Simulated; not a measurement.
# SBi2Te2, PBE: a self-consistent calculation at fixed positions

Program: an electronic-structure code (development build), plane waves with its own PAW datasets. The cell is disordered. It was generated, and needn't be a real material.

## Input

Lengths are in Å, energies in eV and positions fractional. Keys for the starting density, mixing and convergence are left out.

```yaml
crystal:
  lattice:
    - [5.194527, -0.729511, 0.643136]
    - [0.961265, 5.935852, -0.400941]
    - [0.593126, -0.169492, 5.485533]
  atoms:
    - { symbol: S, position: [0.413343, 0.859559, 0.195866] }
    - { symbol: Bi, position: [0.132429, 0.564574, 0.597544] }
    - { symbol: Bi, position: [0.840392, 0.05437, 0.426503] }
    - { symbol: Te, position: [0.189276, 0.087273, 0.839845] }
    - { symbol: Te, position: [0.616252, 0.38302, 0.056669] }
kpoints:
  mp_grid: { grid: [4, 3, 4], shift: [0.5, 0.5, 0.0] }
magnetization:
  spin_polarized: false
scf:
  occupations: { method: fermi_dirac }
  lower_state_search: "off"
hamiltonian:
  pseudopotentials: { kind: paw }
  xc: pbe
basis:
  ecutwfc: 420
```

## Result

- Free energy: -39653.6989 eV per cell, -7930.7398 eV per atom (its zero depends on the PAW datasets)
- Energy extrapolated to zero smearing: -39653.6357 eV per cell
- Valence electrons: 68
- k-points at the start of the run: 24
- Spin: not polarised

Electrons near each atom are the smooth valence density's integral over a sphere (radii in Å: S 1.32, Bi 1.40, Te 1.40). The spheres may overlap, only waves up to 11 Å⁻¹ are summed, and the values aren't ionic charges.

| Atom | Electrons |
|---|---|
| S 1 | 5.05 |
| Bi 2 | 12.62 |
| Bi 3 | 12.59 |
| Te 4 | 13.93 |
| Te 5 | 13.89 |

Long-wave Fourier components of the smooth valence density, as its integral over the cell times exp(-iG·r), in electrons:

| h k l | d, Å | Re | Im |
|---|---|---|---|
| 0 1 0 | 6.005 | 4.88 | -11.7 |
| 0 0 1 | 5.352 | 0.67 | 3.68 |
| 1 0 0 | 5.139 | 5.34 | -4.53 |
| 1 0 1 | 4.231 | 0.65 | 10.9 |
| 0 1 -1 | 4.174 | -4.30 | -9.27 |
| 1 1 0 | 3.968 | 13.6 | 0.60 |
| 1 -1 0 | 3.844 | 0.03 | -3.14 |
| 0 1 1 | 3.837 | -1.52 | -9.89 |
| 1 -1 1 | 3.526 | 14.0 | -19.8 |
| 1 1 1 | 3.395 | 8.03 | -27.4 |
| 1 0 -1 | 3.339 | -30.8 | -10.1 |
| 1 1 -1 | 3.014 | 1.10 | -7.68 |
| 0 2 0 | 3.002 | 16.1 | -7.02 |
| 1 -1 -1 | 2.831 | 4.39 | -22.9 |

This state isn't known to be the ground state.
